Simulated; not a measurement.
# Pd4Er4Be2Li2P2, r2SCAN: a self-consistent calculation at fixed positions

Program: an electronic-structure code (development build), plane waves with its own PAW datasets. The cell is a stack of two films. It was generated, and needn't be a real material.

## Input

Lengths are in Å, energies in eV and positions fractional. Keys for the starting density, mixing and convergence are left out.

```yaml
crystal:
  lattice:
    - [4.26691, -0.03399, -0.046308]
    - [-0.028314, 3.526782, 0.015966]
    - [-0.181278, 0.075029, 16.467529]
  atoms:
    - { symbol: Pd, position: [0.040261, 0.858011, 0.081587] }
    - { symbol: Pd, position: [0.511712, 0.89875, 0.240927] }
    - { symbol: Pd, position: [0.041308, 0.899505, 0.401957] }
    - { symbol: Pd, position: [0.497883, 0.882773, 0.561016] }
    - { symbol: Er, position: [0.52238, 0.384365, 0.080991] }
    - { symbol: Er, position: [0.055245, 0.415756, 0.244466] }
    - { symbol: Er, position: [0.534808, 0.37874, 0.398737] }
    - { symbol: Er, position: [0.02878, 0.392615, 0.560538] }
    - { symbol: Be, position: [0.233933, 0.771195, 0.948954] }
    - { symbol: Be, position: [0.731415, 0.300897, 0.958307] }
    - { symbol: Li, position: [0.751587, 0.769623, 0.847514] }
    - { symbol: Li, position: [0.231546, 0.258998, 0.735207] }
    - { symbol: P, position: [0.764035, 0.79064, 0.703496] }
    - { symbol: P, position: [0.24528, 0.282264, 0.884942] }
kpoints:
  mp_grid: { grid: [4, 5, 2], shift: [0.0, 0.5, 0.0] }
magnetization:
  spin_polarized: false
scf:
  occupations: { method: fermi_dirac, width: 0.0152 }
  lower_state_search: standard
hamiltonian:
  pseudopotentials: { kind: paw }
  xc: r2scan
basis:
  ecutwfc: 500
```

## Result

- Free energy: -78449.4223 eV per cell, -5603.5302 eV per atom (its zero depends on the PAW datasets)
- Energy extrapolated to zero smearing: -78449.3709 eV per cell
- Valence electrons: 180
- k-points at the start of the run: 22
- Spin: not polarised

Electrons near each atom are the smooth valence density's integral over a sphere (radii in Å: Pd 1.40, Er 1.40, Be 1.31, Li 1.40, P 1.39). The spheres may overlap, only waves up to 11 Å⁻¹ are summed, and the values aren't ionic charges.

| Atom | Electrons |
|---|---|
| Pd 1 | 17.45 |
| Pd 2 | 17.46 |
| Pd 3 | 17.44 |
| Pd 4 | 17.42 |
| Er 5 | 20.26 |
| Er 6 | 20.17 |
| Er 7 | 20.14 |
| Er 8 | 20.11 |
| Be 9 | 2.27 |
| Be 10 | 1.78 |
| Li 11 | 2.80 |
| Li 12 | 2.67 |
| P 13 | 4.29 |
| P 14 | 4.72 |

Long-wave Fourier components of the smooth valence density, as its integral over the cell times exp(-iG·r), in electrons:

| h k l | d, Å | Re | Im |
|---|---|---|---|
| 0 0 1 | 16.464 | -25.0 | -52.7 |
| 0 0 2 | 8.232 | 17.1 | -19.7 |
| 0 0 3 | 5.488 | -6.12 | -0.78 |
| 1 0 0 | 4.266 | -1.04 | -9.37 |
| 1 0 -1 | 4.151 | 1.08 | -2.92 |
| 0 0 4 | 4.116 | -7.63 | -30.4 |
| 1 0 1 | 4.108 | -7.90 | 3.34 |
| 1 0 -2 | 3.821 | -1.09 | 2.18 |
| 1 0 2 | 3.754 | -4.20 | -1.25 |
| 0 1 0 | 3.526 | -10.6 | -5.02 |
| 0 1 1 | 3.454 | -2.97 | 7.49 |
| 0 1 -1 | 3.442 | 2.10 | -2.66 |
| 1 0 -3 | 3.404 | -9.57 | -7.08 |
| 1 0 3 | 3.333 | 4.80 | 12.3 |

This state isn't known to be the ground state.
